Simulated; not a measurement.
# Si3Pt9Er3, a composed functional: a self-consistent calculation at fixed positions

Program: an electronic-structure code (development build), plane waves with its own PAW datasets. The cell is a known structure type with other elements put in, then strained and with its atoms displaced. It was generated, and needn't be a real material.

## Input

Lengths are in Å, energies in eV and positions fractional. Keys for the starting density, mixing and convergence are left out.

```yaml
crystal:
  lattice:
    - [5.138621, 9.377949, 0.122259]
    - [-5.285458, 9.462726, 0.206512]
    - [-0.02525, 0.056887, 3.017623]
  atoms:
    - { symbol: Si, position: [0.999483, 0.990444, 0.492272] }
    - { symbol: Si, position: [0.336325, 0.335937, 5.5e-05] }
    - { symbol: Si, position: [0.669696, 0.671521, 0.004181] }
    - { symbol: Pt, position: [0.51806, 0.317172, 0.504791] }
    - { symbol: Pt, position: [0.327647, 0.154567, 0.521813] }
    - { symbol: Pt, position: [0.166639, 0.513313, 0.509409] }
    - { symbol: Pt, position: [0.831554, 0.681404, 0.488323] }
    - { symbol: Pt, position: [0.482862, 0.838828, 0.490145] }
    - { symbol: Pt, position: [0.683126, 0.47654, 0.510635] }
    - { symbol: Er, position: [0.331458, 0.667744, 0.983637] }
    - { symbol: Er, position: [0.67122, 0.000628, 0.992995] }
    - { symbol: Er, position: [0.002393, 0.335427, 0.998833] }
    - { symbol: Pt, position: [0.814238, 0.179325, 0.986474] }
    - { symbol: Pt, position: [0.175161, 0.997736, 0.02079] }
    - { symbol: Pt, position: [0.004351, 0.822869, 0.996585] }
kpoints:
  mp_grid: { grid: [2, 2, 6], shift: [0.0, 0.5, 0.5] }
magnetization:
  spin_polarized: false
scf:
  occupations: { method: fermi_dirac, width: 0.033 }
  lower_state_search: "off"
hamiltonian:
  pseudopotentials: { kind: paw }
  xc: { exchange: { pbe: 0.75, rpw86: 0.25 }, correlation: pbe }
basis:
  ecutwfc: 420
```

## Result

- Free energy: -151117.0388 eV per cell, -10074.4693 eV per atom (its zero depends on the PAW datasets)
- Energy extrapolated to zero smearing: -151116.8461 eV per cell
- Valence electrons: 240
- k-points at the start of the run: 12
- Spin: not polarised

Electrons near each atom are the smooth valence density's integral over a sphere (radii in Å: Si 1.40, Pt 1.40, Er 1.40). The spheres may overlap, only waves up to 11 Å⁻¹ are summed, and the values aren't ionic charges.

| Atom | Electrons |
|---|---|
| Si 1 | 4.08 |
| Si 2 | 4.07 |
| Si 3 | 4.07 |
| Pt 4 | 16.97 |
| Pt 5 | 16.86 |
| Pt 6 | 16.97 |
| Pt 7 | 17.00 |
| Pt 8 | 16.95 |
| Pt 9 | 16.84 |
| Er 10 | 20.00 |
| Er 11 | 20.00 |
| Er 12 | 19.97 |
| Pt 13 | 16.91 |
| Pt 14 | 16.93 |
| Pt 15 | 17.04 |

Long-wave Fourier components of the smooth valence density, as its integral over the cell times exp(-iG·r), in electrons:

| h k l | d, Å | Re | Im |
|---|---|---|---|
| 1 1 0 | 9.415 | 2.21 | 1.63 |
| 0 1 0 | 9.179 | 2.52 | -0.21 |
| 1 0 0 | 9.059 | 0.23 | 0.65 |
| 1 2 0 | 5.414 | -5.87 | 4.11 |
| 2 1 0 | 5.340 | -7.38 | -4.04 |
| 1 -1 0 | 5.211 | -10.4 | 2.19 |
| 2 2 0 | 4.707 | -4.87 | 3.59 |
| 0 2 0 | 4.589 | -5.81 | 2.38 |
| 2 0 0 | 4.530 | -9.53 | -1.26 |
| 2 3 0 | 3.559 | 4.07 | 1.02 |
| 3 2 0 | 3.524 | 4.21 | 2.28 |
| 1 3 0 | 3.520 | 5.23 | -0.59 |
| 3 1 0 | 3.467 | 3.33 | -2.51 |
| 1 -2 0 | 3.426 | 5.91 | -5.04 |

This state isn't known to be the ground state.
